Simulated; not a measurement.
# TbSn6Mn6, r2SCAN: a self-consistent calculation at fixed positions

Program: an electronic-structure code (development build), plane waves with its own PAW datasets. The cell is a slab in vacuum. It was generated, and needn't be a real material.

## Input

Lengths are in Å, energies in eV and positions fractional. Keys for the starting density, mixing and convergence are left out.

```yaml
crystal:
  lattice:
    - [5.406449, 0.0, 0.0]
    - [2.52506, -4.811585, 0.0]
    - [0.0, 0.0, 19.837781]
  atoms:
    - { symbol: Tb, position: [0.004684, 0.011001, 0.051121] }
    - { symbol: Sn, position: [0.3813, 0.263685, 0.301182] }
    - { symbol: Sn, position: [0.675565, 0.668068, 0.286876] }
    - { symbol: Sn, position: [0.381622, 0.270642, 0.051926] }
    - { symbol: Sn, position: [0.647987, 0.682293, 0.055257] }
    - { symbol: Sn, position: [0.018754, 0.842268, 0.383047] }
    - { symbol: Sn, position: [0.025531, 0.955902, 0.211153] }
    - { symbol: Mn, position: [0.566867, 0.432712, 0.41644] }
    - { symbol: Mn, position: [0.00369, 0.402588, 0.403903] }
    - { symbol: Mn, position: [0.540566, 0.907777, 0.411187] }
    - { symbol: Mn, position: [0.592006, 0.954649, 0.166234] }
    - { symbol: Mn, position: [0.040405, 0.408469, 0.170413] }
    - { symbol: Mn, position: [0.509894, 0.436897, 0.164968] }
kpoints:
  mp_grid: { grid: [4, 4, 1], shift: [0.5, 0.5, 0.0] }
magnetization:
  spin_polarized: false
scf:
  occupations: { method: fermi_dirac, width: 0.0567 }
  lower_state_search: standard
hamiltonian:
  pseudopotentials: { kind: paw }
  xc: r2scan
basis:
  ecutwfc: 500
```

## Result

- Free energy: -69594.0440 eV per cell, -5353.3880 eV per atom (its zero depends on the PAW datasets)
- Energy extrapolated to zero smearing: -69593.9082 eV per cell
- Valence electrons: 193
- k-points at the start of the run: 8
- Spin: not polarised

Electrons near each atom are the smooth valence density's integral over a sphere (radii in Å: Tb 1.40, Sn 1.40, Mn 1.40). The spheres may overlap, only waves up to 11 Å⁻¹ are summed, and the values aren't ionic charges.

| Atom | Electrons |
|---|---|
| Tb 1 | 16.85 |
| Sn 2 | 12.25 |
| Sn 3 | 12.27 |
| Sn 4 | 12.43 |
| Sn 5 | 12.41 |
| Sn 6 | 12.36 |
| Sn 7 | 12.34 |
| Mn 8 | 14.31 |
| Mn 9 | 14.47 |
| Mn 10 | 14.37 |
| Mn 11 | 14.60 |
| Mn 12 | 14.34 |
| Mn 13 | 14.43 |

Long-wave Fourier components of the smooth valence density, as its integral over the cell times exp(-iG·r), in electrons:

| h k l | d, Å | Re | Im |
|---|---|---|---|
| 0 0 1 | 19.838 | 13.8 | -127 |
| 0 0 2 | 9.919 | -0.94 | -4.97 |
| 0 0 3 | 6.613 | 2.90 | -59.4 |
| 0 0 4 | 4.959 | -28.9 | 19.1 |
| 0 1 0 | 4.812 | -2.45 | -5.08 |
| 1 0 0 | 4.787 | -13.3 | 13.1 |
| 0 1 1 | 4.676 | 9.89 | -2.03 |
| 0 1 -1 | 4.676 | 15.5 | -10.3 |
| 1 0 1 | 4.654 | 11.0 | 5.96 |
| 1 0 -1 | 4.654 | -5.87 | -12.2 |
| 1 1 0 | 4.638 | -13.9 | -0.27 |
| 1 1 1 | 4.516 | 8.40 | 15.6 |
| 1 1 -1 | 4.516 | 3.73 | -9.90 |
| 0 1 2 | 4.329 | -3.35 | -9.58 |

This state isn't known to be the ground state.
